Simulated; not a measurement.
# Ba2CaOsO6, RPBE: a self-consistent calculation at fixed positions

Program: an electronic-structure code (development build), plane waves with its own PAW datasets. The cell matches entry 1529019 of the Crystallography Open Database, at 1.016 times its volume per atom.

## Input

Lengths are in Å, energies in eV and positions fractional. Keys for the starting density, mixing and convergence are left out.

```yaml
crystal:
  lattice:
    - [0.0, 4.201767, 4.201767]
    - [4.201767, 0.0, 4.201767]
    - [4.201767, 4.201767, 0.0]
  atoms:
    - { symbol: Ba, position: [0.25, 0.25, 0.25] }
    - { symbol: Ba, position: [0.75, 0.75, 0.75] }
    - { symbol: Ca, position: [0.5, 0.5, 0.5] }
    - { symbol: Os, position: [0.0, 0.0, 0.0] }
    - { symbol: O, position: [0.767, 0.233, 0.233] }
    - { symbol: O, position: [0.233, 0.767, 0.233] }
    - { symbol: O, position: [0.233, 0.767, 0.767] }
    - { symbol: O, position: [0.767, 0.233, 0.767] }
    - { symbol: O, position: [0.233, 0.233, 0.767] }
    - { symbol: O, position: [0.767, 0.767, 0.233] }
kpoints:
  mp_grid: { grid: [4, 4, 4], shift: [0.0, 0.0, 0.0] }
magnetization:
  spin_polarized: false
scf:
  occupations: { method: methfessel_paxton, width: 0.059 }
  lower_state_search: "off"
hamiltonian:
  pseudopotentials: { kind: paw }
  xc: rpbe
basis:
  ecutwfc: 420
```

## Result

- Free energy: -28559.8527 eV per cell, -2855.9853 eV per atom (its zero depends on the PAW datasets)
- Energy extrapolated to zero smearing: -28559.8508 eV per cell
- Valence electrons: 82
- k-points at the start of the run: 8
- Spin: not polarised

Electrons near each atom are the smooth valence density's integral over a sphere (radii in Å: Ba 1.40, Ca 1.40, Os 1.40, O 0.95). The spheres may overlap, only waves up to 11 Å⁻¹ are summed, and the values aren't ionic charges.

| Atom | Electrons |
|---|---|
| Ba 1 | 7.36 |
| Ba 2 | 7.36 |
| Ca 3 | 8.87 |
| Os 4 | 15.52 |
| O 5 | 5.69 |
| O 6 | 5.69 |
| O 7 | 5.69 |
| O 8 | 5.69 |
| O 9 | 5.69 |
| O 10 | 5.69 |

Long-wave Fourier components of the smooth valence density, as its integral over the cell times exp(-iG·r), in electrons:

| h k l | d, Å | Re | Im |
|---|---|---|---|
| 0 0 1 | 4.852 | 8.14 | 0.00 |
| 0 1 0 | 4.852 | 8.14 | 0.00 |
| 1 0 0 | 4.852 | 8.14 | 0.00 |
| 1 1 1 | 4.852 | 8.14 | 0.00 |
| 0 1 1 | 4.202 | 18.4 | 0.00 |
| 1 0 1 | 4.202 | 18.4 | 0.00 |
| 1 1 0 | 4.202 | 18.4 | 0.00 |
| 1 2 1 | 2.971 | 12.5 | 0.00 |
| 2 1 1 | 2.971 | 12.5 | 0.00 |
| 0 1 -1 | 2.971 | 12.5 | 0.00 |
| 1 0 -1 | 2.971 | 12.5 | 0.00 |
| 1 1 2 | 2.971 | 12.5 | 0.00 |
| 1 -1 0 | 2.971 | 12.5 | 0.00 |
| 0 1 2 | 2.534 | 1.62 | 0.00 |

This state isn't known to be the ground state.
